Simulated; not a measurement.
# Ba, PBE: a self-consistent calculation at fixed positions

Program: an electronic-structure code (development build), plane waves with its own PAW datasets. The system is an isolated atom, molecule or cluster in a periodic box.

## Input

Lengths are in Å, energies in eV and positions fractional. Keys for the starting density, mixing and convergence are left out.

```yaml
crystal:
  lattice:
    - [9.011792, 0.0, 0.0]
    - [0.0, 10.701098, 0.0]
    - [0.0, 0.0, 11.41877]
  atoms:
    - { symbol: Ba, position: [0.770548, 0.210761, 0.04756] }
kpoints:
  mp_grid: { grid: [1, 1, 1], shift: [0.0, 0.0, 0.0] }
magnetization:
  spin_polarized: false
scf:
  occupations: { method: fermi_dirac }
  lower_state_search: "off"
hamiltonian:
  pseudopotentials: { kind: paw }
  xc: pbe
basis:
  ecutwfc: 420
```

## Result

- Free energy: -5947.7720 eV per cell, -5947.7720 eV per atom (its zero depends on the PAW datasets)
- Energy extrapolated to zero smearing: -5947.7648 eV per cell
- Valence electrons: 10
- k-points at the start of the run: 1
- Spin: not polarised

Electrons near each atom are the smooth valence density's integral over a sphere (radii in Å: Ba 1.40). The spheres may overlap, only waves up to 11 Å⁻¹ are summed, and the values aren't ionic charges.

| Atom | Electrons |
|---|---|
| Ba 1 | 7.19 |

Long-wave Fourier components of the smooth valence density, as its integral over the cell times exp(-iG·r), in electrons:

| h k l | d, Å | Re | Im |
|---|---|---|---|
| 0 0 1 | 11.419 | 8.55 | -2.63 |
| 0 1 0 | 10.701 | 2.15 | -8.54 |
| 1 0 0 | 9.012 | 1.07 | 8.26 |
| 0 1 1 | 7.808 | -0.42 | -7.97 |
| 0 1 -1 | 7.808 | 4.14 | -6.82 |
| 1 0 1 | 7.074 | 3.15 | 6.91 |
| 1 0 -1 | 7.074 | -1.28 | 7.49 |
| 1 1 0 | 6.893 | 7.45 | 0.88 |
| 1 -1 0 | 6.893 | -6.98 | 2.75 |
| 1 1 1 | 5.901 | 6.79 | -1.24 |
| 1 1 -1 | 5.901 | 6.31 | 2.79 |
| 1 -1 1 | 5.901 | -5.39 | 4.31 |
| 1 -1 -1 | 5.901 | -6.88 | 0.53 |
| 0 0 2 | 5.709 | 5.63 | -3.83 |

This state isn't known to be the ground state.
